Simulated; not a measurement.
# B2O6V2, r2SCAN +U: a self-consistent calculation at fixed positions

Program: an electronic-structure code (development build), plane waves with its own PAW datasets. The cell matches entry 2310095 of the Crystallography Open Database, at 0.974 times its volume per atom.

## Input

Lengths are in Å, energies in eV and positions fractional. Keys for the starting density, mixing and convergence are left out.

```yaml
crystal:
  lattice:
    - [2.26614005, 1.30835519, 4.73082628]
    - [-2.26614005, 1.30835519, 4.73082628]
    - [0.0, -2.61671038, 4.73082628]
  atoms:
    - { symbol: B, position: [0.25, 0.25, 0.25] }
    - { symbol: B, position: [0.75, 0.75, 0.75] }
    - { symbol: O, position: [0.95, 0.25, 0.55] }
    - { symbol: O, position: [0.55, 0.95, 0.25] }
    - { symbol: O, position: [0.25, 0.55, 0.95] }
    - { symbol: O, position: [0.05, 0.75, 0.45] }
    - { symbol: O, position: [0.45, 0.05, 0.75] }
    - { symbol: O, position: [0.75, 0.45, 0.05] }
    - { symbol: V, position: [0.0, 0.0, 0.0] }
    - { symbol: V, position: [0.5, 0.5, 0.5] }
kpoints:
  mp_grid: { grid: [5, 5, 5], shift: [0.5, 0.5, 0.5] }
magnetization:
  spin_polarized: false
scf:
  occupations: { method: fermi_dirac }
  lower_state_search: "off"
hamiltonian:
  pseudopotentials: { kind: paw }
  xc: r2scan
  hubbard:
    projectors: all-electron-ortho-atomic
    sites: [{ species: V, l: d, u: 3.75, j: 0.85 }]
basis:
  ecutwfc: 500
```

## Result

- Free energy: -9561.0228 eV per cell, -956.1023 eV per atom (its zero depends on the PAW datasets)
- Energy extrapolated to zero smearing: -9560.8699 eV per cell
- Valence electrons: 68
- k-points at the start of the run: 19
- Spin: not polarised

Electrons near each atom are the smooth valence density's integral over a sphere (radii in Å: B 1.15, O 0.95, V 1.40). The spheres may overlap, only waves up to 11 Å⁻¹ are summed, and the values aren't ionic charges.

| Atom | Electrons |
|---|---|
| B 1 | 5.55 |
| B 2 | 5.55 |
| O 3 | 6.01 |
| O 4 | 6.01 |
| O 5 | 6.01 |
| O 6 | 6.01 |
| O 7 | 6.01 |
| O 8 | 6.01 |
| V 9 | 12.90 |
| V 10 | 12.90 |

Eigenvalues of the Hubbard occupation matrices (for one spin):

- V 9 3d: 0.11 0.21 0.21 0.55 0.55
- V 10 3d: 0.11 0.21 0.21 0.55 0.55

Long-wave Fourier components of the smooth valence density, as its integral over the cell times exp(-iG·r), in electrons:

| h k l | d, Å | Re | Im |
|---|---|---|---|
| 1 1 0 | 3.435 | 11.4 | 0.00 |
| 0 1 1 | 3.435 | 11.4 | 0.00 |
| 1 0 1 | 3.435 | 11.4 | 0.00 |
| 1 2 1 | 2.632 | 20.0 | 0.00 |
| 2 1 1 | 2.632 | 20.0 | 0.00 |
| 1 1 2 | 2.632 | 20.0 | 0.00 |
| 2 2 2 | 2.365 | -10.5 | 0.00 |
| 0 1 -1 | 2.266 | 3.97 | 0.00 |
| 1 0 -1 | 2.266 | 3.97 | 0.00 |
| 1 -1 0 | 2.266 | 3.97 | 0.00 |
| 1 2 0 | 2.044 | -15.8 | 0.00 |
| 2 1 0 | 2.044 | 15.8 | 0.00 |
| 0 2 1 | 2.044 | 15.8 | 0.00 |
| 2 0 1 | 2.044 | -15.8 | 0.00 |

A later search on this cell and these settings reached a state 21 meV per atom lower, so the state above isn't the ground state.
